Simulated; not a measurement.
# Ta, HSE06: a self-consistent calculation at fixed positions

Program: an electronic-structure code (development build), plane waves with its own PAW datasets. The cell is a known structure type with other elements put in, then strained and with its atoms displaced. It was generated, and needn't be a real material.

## Input

Lengths are in Å, energies in eV and positions fractional. Keys for the starting density, mixing and convergence are left out.

```yaml
crystal:
  lattice:
    - [-1.539895, 1.523556, 1.535595]
    - [1.5452, -1.571704, 1.589048]
    - [1.678076, 1.709886, -1.583743]
  atoms:
    - { symbol: Ta, position: [0.047302, 0.052335, 0.039795] }
kpoints:
  mp_grid: { grid: [5, 5, 5], shift: [0, 0, 0] }
magnetization:
  spin_polarized: false
scf:
  occupations: { method: cold, width: 0.0241 }
hamiltonian:
  pseudopotentials: { kind: paw }
  xc: hse06
basis:
  ecutwfc: 420
```

## Result

The hybrid ran on the mesh above. Its free energy and density were then corrected to a 8×8×7 mesh, by adding the change that a PBE run showed between the two meshes.

- Free energy: -9932.5279 eV per cell, -9932.5279 eV per atom (its zero depends on the PAW datasets)
- Valence electrons: 13
- k-points at the start of the run: 63
- Spin: not polarised

Electrons near each atom are the smooth valence density's integral over a sphere (radii in Å: Ta 1.40). The spheres may overlap, only waves up to 11 Å⁻¹ are summed, and the values aren't ionic charges.

| Atom | Electrons |
|---|---|
| Ta 1 | 11.64 |

Long-wave Fourier components of the smooth valence density, as its integral over the cell times exp(-iG·r), in electrons:

| h k l | d, Å | Re | Im |
|---|---|---|---|
| 0 0 1 | 2.380 | 4.60 | -1.18 |
| 0 1 -1 | 2.278 | 4.37 | -0.34 |
| 0 1 0 | 2.246 | 4.04 | -1.38 |
| 1 0 -1 | 2.234 | 4.21 | -0.20 |
| 1 0 0 | 2.210 | 3.94 | -1.21 |
| 1 -1 0 | 2.185 | 4.03 | 0.13 |
| 1 -1 1 | 1.612 | 1.89 | -0.42 |
| 1 -1 -1 | 1.607 | 1.88 | 0.54 |
| 1 1 -1 | 1.562 | 1.67 | -0.66 |
| 0 1 -2 | 1.361 | 1.04 | 0.18 |
| 1 0 -2 | 1.350 | 0.97 | 0.20 |
| 0 1 1 | 1.340 | 0.82 | -0.54 |
| 1 0 1 | 1.334 | 0.80 | -0.49 |
| 1 1 -2 | 1.317 | 0.83 | -0.10 |

This state isn't known to be the ground state.
